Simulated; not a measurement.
# F2Pd2, a composed functional: a self-consistent calculation at fixed positions

Program: an electronic-structure code (development build), plane waves with its own PAW datasets. The cell is a known structure type with other elements put in, at an estimated volume. It was generated, and needn't be a real material.

## Input

Lengths are in Å, energies in eV and positions fractional. Keys for the starting density, mixing and convergence are left out.

```yaml
crystal:
  lattice:
    - [3.144853, 0.0, 0.0]
    - [0.0, 3.144853, 0.0]
    - [0.0, 0.0, 5.529527]
  atoms:
    - { symbol: F, position: [0.0, 0.0, 0.25] }
    - { symbol: F, position: [0.0, 0.0, 0.75] }
    - { symbol: Pd, position: [0.5, 0.0, 0.0], spin: 1.0 }
    - { symbol: Pd, position: [0.0, 0.5, 0.5], spin: -1.0 }
kpoints:
  mp_grid: { grid: [6, 6, 3], shift: [0, 0, 0] }
magnetization:
  spin_polarized: true
scf:
  occupations: { method: fermi_dirac }
hamiltonian:
  pseudopotentials: { kind: paw }
  xc:
    exchange: pbe
    correlation: pbe
    exx: { coeff: 0.313, omega: 0.102 }
basis:
  ecutwfc: 420
```

## Result

- Free energy: -15565.1674 eV per cell, -3891.2918 eV per atom (its zero depends on the PAW datasets)
- Energy extrapolated to zero smearing: -15565.1674 eV per cell
- Valence electrons: 50
- k-points at the start of the run: 32
- Spin: collinear
- Total spin moment of the cell: about 0.0 μB

Electrons near each atom are the smooth valence density's integral over a sphere (radii in Å: F 0.96, Pd 1.40). The spheres may overlap, only waves up to 11 Å⁻¹ are summed, and the values aren't ionic charges. The spin moments are the program's own, from other spheres that don't overlap.

| Atom | Electrons | Spin moment, μB |
|---|---|---|
| F 1 | 6.82 | 0.00 |
| F 2 | 6.82 | 0.00 |
| Pd 3 | 17.29 | 0.77 |
| Pd 4 | 17.29 | -0.77 |

Long-wave Fourier components of the smooth valence density, as its integral over the cell times exp(-iG·r), in electrons:

| h k l | d, Å | Re | Im |
|---|---|---|---|
| 0 1 0 | 3.145 | 10.9 | 0.00 |
| 1 0 0 | 3.145 | 10.9 | 0.00 |
| 0 0 2 | 2.765 | 11.6 | 0.00 |
| 0 1 1 | 2.734 | 21.6 | 0.00 |
| 0 1 -1 | 2.734 | 21.6 | 0.00 |
| 1 0 1 | 2.734 | -21.6 | 0.00 |
| 1 0 -1 | 2.734 | -21.6 | 0.00 |
| 1 1 0 | 2.224 | -8.43 | 0.00 |
| 1 -1 0 | 2.224 | -8.43 | 0.00 |
| 0 1 2 | 2.076 | -8.47 | 0.00 |
| 0 1 -2 | 2.076 | -8.47 | 0.00 |
| 1 0 2 | 2.076 | -8.47 | 0.00 |
| 1 0 -2 | 2.076 | -8.47 | 0.00 |
| 1 1 2 | 1.733 | -18.5 | 0.00 |

This state isn't known to be the ground state.
